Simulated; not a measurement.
# PdCs2I6, a composed functional: a self-consistent calculation at fixed positions

Program: an electronic-structure code (development build), plane waves with its own PAW datasets. The cell is a slab in vacuum. It was generated, and needn't be a real material.

## Input

Lengths are in Å, energies in eV and positions fractional. Keys for the starting density, mixing and convergence are left out.

```yaml
crystal:
  lattice:
    - [8.686901, 0.0, 0.0]
    - [-0.229559, 9.012668, 0.0]
    - [0.0, 0.0, 15.18584]
  atoms:
    - { symbol: Pd, position: [0.081529, 0.077795, 0.043982] }
    - { symbol: Cs, position: [0.065725, 0.580295, 0.201307] }
    - { symbol: Cs, position: [0.567018, 0.069294, 0.182712] }
    - { symbol: I, position: [0.868222, 0.871724, 0.054472] }
    - { symbol: I, position: [0.895684, 0.313032, 0.045324] }
    - { symbol: I, position: [0.270723, 0.297608, 0.040676] }
    - { symbol: I, position: [0.292113, 0.878923, 0.037181] }
    - { symbol: I, position: [0.042208, 0.080423, 0.265387] }
    - { symbol: I, position: [0.569129, 0.602133, 0.114859] }
kpoints:
  mp_grid: { grid: [2, 2, 1], shift: [0.0, 0.5, 0.0] }
magnetization:
  spin_polarized: false
scf:
  occupations: { method: fermi_dirac }
  lower_state_search: "off"
hamiltonian:
  pseudopotentials: { kind: paw }
  xc: { exchange: r2scan, correlation: pbe }
basis:
  ecutwfc: 500
```

## Result

- Free energy: -63527.6925 eV per cell, -7058.6325 eV per atom (its zero depends on the PAW datasets)
- Energy extrapolated to zero smearing: -63527.5081 eV per cell
- Valence electrons: 138
- k-points at the start of the run: 2
- Spin: not polarised

Electrons near each atom are the smooth valence density's integral over a sphere (radii in Å: Pd 1.40, Cs 1.40, I 1.40). The spheres may overlap, only waves up to 11 Å⁻¹ are summed, and the values aren't ionic charges.

| Atom | Electrons |
|---|---|
| Pd 1 | 17.27 |
| Cs 2 | 6.69 |
| Cs 3 | 6.69 |
| I 4 | 15.09 |
| I 5 | 15.05 |
| I 6 | 15.08 |
| I 7 | 15.09 |
| I 8 | 15.02 |
| I 9 | 15.01 |

Long-wave Fourier components of the smooth valence density, as its integral over the cell times exp(-iG·r), in electrons:

| h k l | d, Å | Re | Im |
|---|---|---|---|
| 0 0 1 | 15.186 | 97.9 | -66.3 |
| 0 1 0 | 9.013 | 28.3 | -13.1 |
| 1 0 0 | 8.684 | 32.9 | -15.4 |
| 0 1 1 | 7.750 | 10.6 | -19.8 |
| 0 1 -1 | 7.750 | 19.6 | 5.76 |
| 0 0 2 | 7.593 | 42.5 | -63.6 |
| 1 0 1 | 7.538 | 14.0 | -27.2 |
| 1 0 -1 | 7.538 | 19.8 | 3.71 |
| 1 -1 0 | 6.335 | 36.0 | 8.07 |
| 1 1 0 | 6.175 | 14.6 | -33.2 |
| 1 -1 1 | 5.846 | 29.0 | -14.8 |
| 1 -1 -1 | 5.846 | 17.5 | 21.9 |
| 0 1 2 | 5.807 | 10.3 | -5.58 |
| 0 1 -2 | 5.807 | 4.20 | -4.89 |

This state isn't known to be the ground state.
